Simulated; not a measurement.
# HoSn3SBeO4, r2SCAN: a self-consistent calculation at fixed positions

Program: an electronic-structure code (development build), plane waves with its own PAW datasets. The cell is a stack of two films. It was generated, and needn't be a real material.

## Input

Lengths are in Å, energies in eV and positions fractional. Keys for the starting density, mixing and convergence are left out.

```yaml
crystal:
  lattice:
    - [4.537769, -0.098204, -0.118748]
    - [0.098204, -4.69551, -0.015479]
    - [-0.233919, 0.030491, 8.808735]
  atoms:
    - { symbol: Ho, position: [0.508763, 0.909202, 0.136624] }
    - { symbol: Sn, position: [0.502742, 0.409843, 0.410046] }
    - { symbol: Sn, position: [0.022393, 0.407679, 0.133964] }
    - { symbol: Sn, position: [0.02147, 0.911962, 0.39805] }
    - { symbol: S, position: [0.736194, 0.005874, 0.623797] }
    - { symbol: Be, position: [0.228725, 0.002055, 0.815302] }
    - { symbol: O, position: [0.111064, 0.728159, 0.895564] }
    - { symbol: O, position: [0.965876, 0.128801, 0.723954] }
    - { symbol: O, position: [0.365337, 0.275077, 0.902554] }
    - { symbol: O, position: [0.483371, 0.870264, 0.722664] }
kpoints:
  mp_grid: { grid: [4, 4, 2], shift: [0.5, 0.5, 0.0] }
magnetization:
  spin_polarized: false
scf:
  occupations: { method: gaussian, width: 0.1869 }
  lower_state_search: standard
hamiltonian:
  pseudopotentials: { kind: paw }
  xc: r2scan
basis:
  ecutwfc: 500
```

## Result

- Free energy: -32713.3088 eV per cell, -3271.3309 eV per atom (its zero depends on the PAW datasets)
- Energy extrapolated to zero smearing: -32713.1493 eV per cell
- Valence electrons: 95
- k-points at the start of the run: 16
- Spin: not polarised

Electrons near each atom are the smooth valence density's integral over a sphere (radii in Å: Ho 1.40, Sn 1.40, S 1.32, Be 1.31, O 0.95). The spheres may overlap, only waves up to 11 Å⁻¹ are summed, and the values aren't ionic charges.

| Atom | Electrons |
|---|---|
| Ho 1 | 18.81 |
| Sn 2 | 12.15 |
| Sn 3 | 12.09 |
| Sn 4 | 12.27 |
| S 5 | 7.11 |
| Be 6 | 5.42 |
| O 7 | 5.51 |
| O 8 | 6.04 |
| O 9 | 5.51 |
| O 10 | 5.81 |

Long-wave Fourier components of the smooth valence density, as its integral over the cell times exp(-iG·r), in electrons:

| h k l | d, Å | Re | Im |
|---|---|---|---|
| 0 0 1 | 8.800 | 4.58 | -15.3 |
| 0 1 0 | 4.692 | 16.1 | 2.95 |
| 1 0 0 | 4.530 | -6.07 | -5.89 |
| 0 0 2 | 4.400 | -3.72 | -3.31 |
| 0 1 -1 | 4.149 | -3.75 | -2.63 |
| 0 1 1 | 4.132 | 1.42 | 6.99 |
| 1 0 -1 | 4.117 | -3.62 | -12.7 |
| 1 0 1 | 3.944 | -1.53 | -3.85 |
| 1 1 0 | 3.330 | -4.37 | 0.89 |
| 1 0 -2 | 3.242 | -10.4 | -9.02 |
| 0 1 -2 | 3.218 | -11.0 | 8.15 |
| 0 1 2 | 3.201 | -5.97 | -11.5 |
| 1 -1 0 | 3.192 | -4.92 | 6.90 |
| 1 1 -1 | 3.159 | -22.8 | -15.7 |

This state isn't known to be the ground state.
